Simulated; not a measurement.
# PbPt3, r2SCAN: a self-consistent calculation at fixed positions

Program: an electronic-structure code (development build), plane waves with its own PAW datasets. The cell is strained, with displaced atoms. It was generated, and needn't be a real material.

## Input

Lengths are in Å, energies in eV and positions fractional. Keys for the starting density, mixing and convergence are left out.

```yaml
crystal:
  lattice:
    - [4.13513, 0.023816, -0.025405]
    - [0.023816, 4.083113, 0.00058]
    - [-0.025405, 0.00058, 4.079359]
  atoms:
    - { symbol: Pb, position: [0.022324, 0.006524, 0.023341] }
    - { symbol: Pt, position: [0.013968, 0.521427, 0.484064] }
    - { symbol: Pt, position: [0.539438, 0.923351, 0.489147] }
    - { symbol: Pt, position: [0.572114, 0.464488, 0.003848] }
kpoints:
  mp_grid: { grid: [4, 5, 5], shift: [0.0, 0.5, 0.5] }
magnetization:
  spin_polarized: false
scf:
  occupations: { method: fermi_dirac, width: 0.1283 }
  lower_state_search: "off"
hamiltonian:
  pseudopotentials: { kind: paw }
  xc: r2scan
basis:
  ecutwfc: 500
```

## Result

- Free energy: -49531.0246 eV per cell, -12382.7562 eV per atom (its zero depends on the PAW datasets)
- Energy extrapolated to zero smearing: -49530.9908 eV per cell
- Valence electrons: 68
- k-points at the start of the run: 51
- Spin: not polarised

Electrons near each atom are the smooth valence density's integral over a sphere (radii in Å: Pb 1.40, Pt 1.40). The spheres may overlap, only waves up to 11 Å⁻¹ are summed, and the values aren't ionic charges.

| Atom | Electrons |
|---|---|
| Pb 1 | 12.21 |
| Pt 2 | 17.13 |
| Pt 3 | 17.10 |
| Pt 4 | 17.08 |

Long-wave Fourier components of the smooth valence density, as its integral over the cell times exp(-iG·r), in electrons:

| h k l | d, Å | Re | Im |
|---|---|---|---|
| 1 0 0 | 4.135 | -2.30 | 6.80 |
| 0 1 0 | 4.083 | -5.04 | 4.71 |
| 0 0 1 | 4.079 | -3.95 | -4.03 |
| 1 1 0 | 2.922 | -3.21 | -3.85 |
| 1 0 -1 | 2.922 | -2.73 | 3.16 |
| 1 -1 0 | 2.889 | -3.02 | -0.81 |
| 0 1 1 | 2.886 | -1.70 | -9.29 |
| 1 0 1 | 2.886 | -2.61 | 0.80 |
| 0 1 -1 | 2.885 | -2.46 | -8.51 |
| 1 1 -1 | 2.385 | 30.1 | -3.22 |
| 1 -1 -1 | 2.367 | 26.3 | -11.2 |
| 1 1 1 | 2.366 | 29.5 | -2.43 |
| 1 -1 1 | 2.348 | 26.2 | -10.5 |
| 2 0 0 | 2.067 | 21.2 | -11.0 |

This state isn't known to be the ground state.
